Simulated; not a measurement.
# Be8O8, a composed functional: a self-consistent calculation at fixed positions

Program: an electronic-structure code (development build), plane waves with its own PAW datasets. The cell is a slab in vacuum. It was generated, and needn't be a real material.

## Input

Lengths are in Å, energies in eV and positions fractional. Keys for the starting density, mixing and convergence are left out.

```yaml
crystal:
  lattice:
    - [2.741983, 0.0, 0.0]
    - [1.474055, -4.996717, 0.0]
    - [0.0, 0.0, 17.639434]
  atoms:
    - { symbol: Be, position: [0.628108, 0.161372, 0.096175] }
    - { symbol: Be, position: [0.053658, 0.407241, 0.198744] }
    - { symbol: Be, position: [0.410646, 0.60785, 0.323898] }
    - { symbol: Be, position: [0.885927, 0.817694, 0.442933] }
    - { symbol: Be, position: [0.850259, 0.635299, 0.071943] }
    - { symbol: Be, position: [0.263823, 0.874756, 0.193096] }
    - { symbol: Be, position: [0.706701, 0.0822, 0.304262] }
    - { symbol: Be, position: [0.081113, 0.2745, 0.419254] }
    - { symbol: O, position: [0.411558, 0.490792, 0.045322] }
    - { symbol: O, position: [0.854222, 0.708817, 0.164563] }
    - { symbol: O, position: [0.264502, 0.904368, 0.278306] }
    - { symbol: O, position: [0.677368, 0.111543, 0.398985] }
    - { symbol: O, position: [0.720464, 0.943171, 0.024052] }
    - { symbol: O, position: [0.147425, 0.165403, 0.146526] }
    - { symbol: O, position: [0.55549, 0.358623, 0.257795] }
    - { symbol: O, position: [0.900943, 0.601838, 0.381505] }
kpoints:
  mp_grid: { grid: [7, 4, 1], shift: [0.5, 0.5, 0.0] }
magnetization:
  spin_polarized: false
scf:
  occupations: { method: gaussian, width: 0.2198 }
  lower_state_search: "off"
hamiltonian:
  pseudopotentials: { kind: paw }
  xc: { exchange: { b88: 0.31, rpbe: 0.69 }, correlation: pbe }
basis:
  ecutwfc: 420
```

## Result

- Free energy: -5313.3788 eV per cell, -332.0862 eV per atom (its zero depends on the PAW datasets)
- Energy extrapolated to zero smearing: -5313.3274 eV per cell
- Valence electrons: 64
- k-points at the start of the run: 14
- Spin: not polarised

Electrons near each atom are the smooth valence density's integral over a sphere (radii in Å: Be 1.31, O 0.95). The spheres may overlap, only waves up to 11 Å⁻¹ are summed, and the values aren't ionic charges.

| Atom | Electrons |
|---|---|
| Be 1 | 3.89 |
| Be 2 | 4.50 |
| Be 3 | 3.77 |
| Be 4 | 3.08 |
| Be 5 | 4.18 |
| Be 6 | 4.71 |
| Be 7 | 4.24 |
| Be 8 | 3.26 |
| O 9 | 5.70 |
| O 10 | 5.92 |
| O 11 | 5.96 |
| O 12 | 5.91 |
| O 13 | 5.44 |
| O 14 | 5.99 |
| O 15 | 5.89 |
| O 16 | 5.89 |

Long-wave Fourier components of the smooth valence density, as its integral over the cell times exp(-iG·r), in electrons:

| h k l | d, Å | Re | Im |
|---|---|---|---|
| 0 0 1 | 17.639 | 7.52 | -42.3 |
| 0 0 2 | 8.820 | -4.03 | -1.76 |
| 0 0 3 | 5.880 | 6.31 | -10.9 |
| 0 1 0 | 4.997 | 1.94 | 1.07 |
| 0 1 1 | 4.808 | -0.66 | 0.48 |
| 0 1 -1 | 4.808 | -0.37 | 2.07 |
| 0 0 4 | 4.410 | -2.15 | -0.98 |
| 0 1 2 | 4.348 | 0.08 | 2.17 |
| 0 1 -2 | 4.348 | 0.23 | 0.20 |
| 0 1 3 | 3.808 | -0.41 | 3.05 |
| 0 1 -3 | 3.808 | 0.06 | 1.05 |
| 0 0 5 | 3.528 | 9.55 | -4.69 |
| 0 1 4 | 3.306 | 2.39 | 2.65 |
| 0 1 -4 | 3.306 | -0.14 | -0.88 |

This state isn't known to be the ground state.
